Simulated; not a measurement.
# Bi4Te4Ni6, PBE: a self-consistent calculation at fixed positions

Program: an electronic-structure code (development build), plane waves with its own PAW datasets. The cell is a known structure type with other elements put in, then strained and with its atoms displaced. It was generated, and needn't be a real material.

## Input

Lengths are in Å, energies in eV and positions fractional. Keys for the starting density, mixing and convergence are left out.

```yaml
crystal:
  lattice:
    - [8.383242, 0.117395, -0.165632]
    - [0.081068, 5.873857, 0.049259]
    - [-0.121683, 0.052405, 6.200061]
  atoms:
    - { symbol: Bi, position: [0.242013, 0.7657, 0.812763] }
    - { symbol: Bi, position: [0.75295, 0.251753, 0.192539] }
    - { symbol: Bi, position: [0.233759, 0.259616, 0.231849] }
    - { symbol: Bi, position: [0.743504, 0.753509, 0.75714] }
    - { symbol: Te, position: [0.947642, 0.232603, 0.664149] }
    - { symbol: Te, position: [0.555895, 0.25419, 0.671354] }
    - { symbol: Te, position: [0.447628, 0.753369, 0.334585] }
    - { symbol: Te, position: [0.051524, 0.752364, 0.308168] }
    - { symbol: Ni, position: [0.235477, 0.237496, 0.7971] }
    - { symbol: Ni, position: [0.743329, 0.759547, 0.206579] }
    - { symbol: Ni, position: [0.986036, 0.013876, 0.015223] }
    - { symbol: Ni, position: [0.501064, 0.495037, 0.015473] }
    - { symbol: Ni, position: [0.513819, 0.988748, 0.948147] }
    - { symbol: Ni, position: [0.000586, 0.513483, 0.019804] }
kpoints:
  mp_grid: { grid: [2, 3, 3], shift: [0.5, 0.5, 0.5] }
magnetization:
  spin_polarized: false
scf:
  occupations: { method: fermi_dirac }
  lower_state_search: "off"
hamiltonian:
  pseudopotentials: { kind: paw }
  xc: pbe
basis:
  ecutwfc: 420
```

## Result

- Free energy: -112544.6321 eV per cell, -8038.9023 eV per atom (its zero depends on the PAW datasets)
- Energy extrapolated to zero smearing: -112544.4952 eV per cell
- Valence electrons: 232
- k-points at the start of the run: 9
- Spin: not polarised

Electrons near each atom are the smooth valence density's integral over a sphere (radii in Å: Bi 1.40, Te 1.40, Ni 1.38). The spheres may overlap, only waves up to 11 Å⁻¹ are summed, and the values aren't ionic charges.

| Atom | Electrons |
|---|---|
| Bi 1 | 12.75 |
| Bi 2 | 12.82 |
| Bi 3 | 12.74 |
| Bi 4 | 12.75 |
| Te 5 | 14.15 |
| Te 6 | 14.17 |
| Te 7 | 14.10 |
| Te 8 | 14.25 |
| Ni 9 | 17.46 |
| Ni 10 | 17.45 |
| Ni 11 | 17.75 |
| Ni 12 | 17.53 |
| Ni 13 | 17.67 |
| Ni 14 | 17.69 |

Long-wave Fourier components of the smooth valence density, as its integral over the cell times exp(-iG·r), in electrons:

| h k l | d, Å | Re | Im |
|---|---|---|---|
| 1 0 0 | 8.376 | 2.73 | 3.58 |
| 0 0 1 | 6.196 | 60.8 | -0.94 |
| 0 1 0 | 5.872 | 4.49 | 0.66 |
| 1 0 -1 | 5.079 | -11.6 | 8.10 |
| 1 0 1 | 4.889 | 16.9 | -6.74 |
| 1 1 0 | 4.873 | -13.7 | -1.74 |
| 1 -1 0 | 4.745 | 16.9 | 6.34 |
| 0 1 1 | 4.300 | 30.4 | 10.8 |
| 0 1 -1 | 4.225 | -31.4 | -8.37 |
| 2 0 0 | 4.188 | 26.5 | -8.32 |
| 1 1 -1 | 3.846 | -12.3 | 7.28 |
| 1 -1 -1 | 3.836 | 7.66 | 5.30 |
| 1 1 1 | 3.815 | -6.36 | -1.61 |
| 1 -1 1 | 3.702 | 11.5 | -3.00 |

This state isn't known to be the ground state.
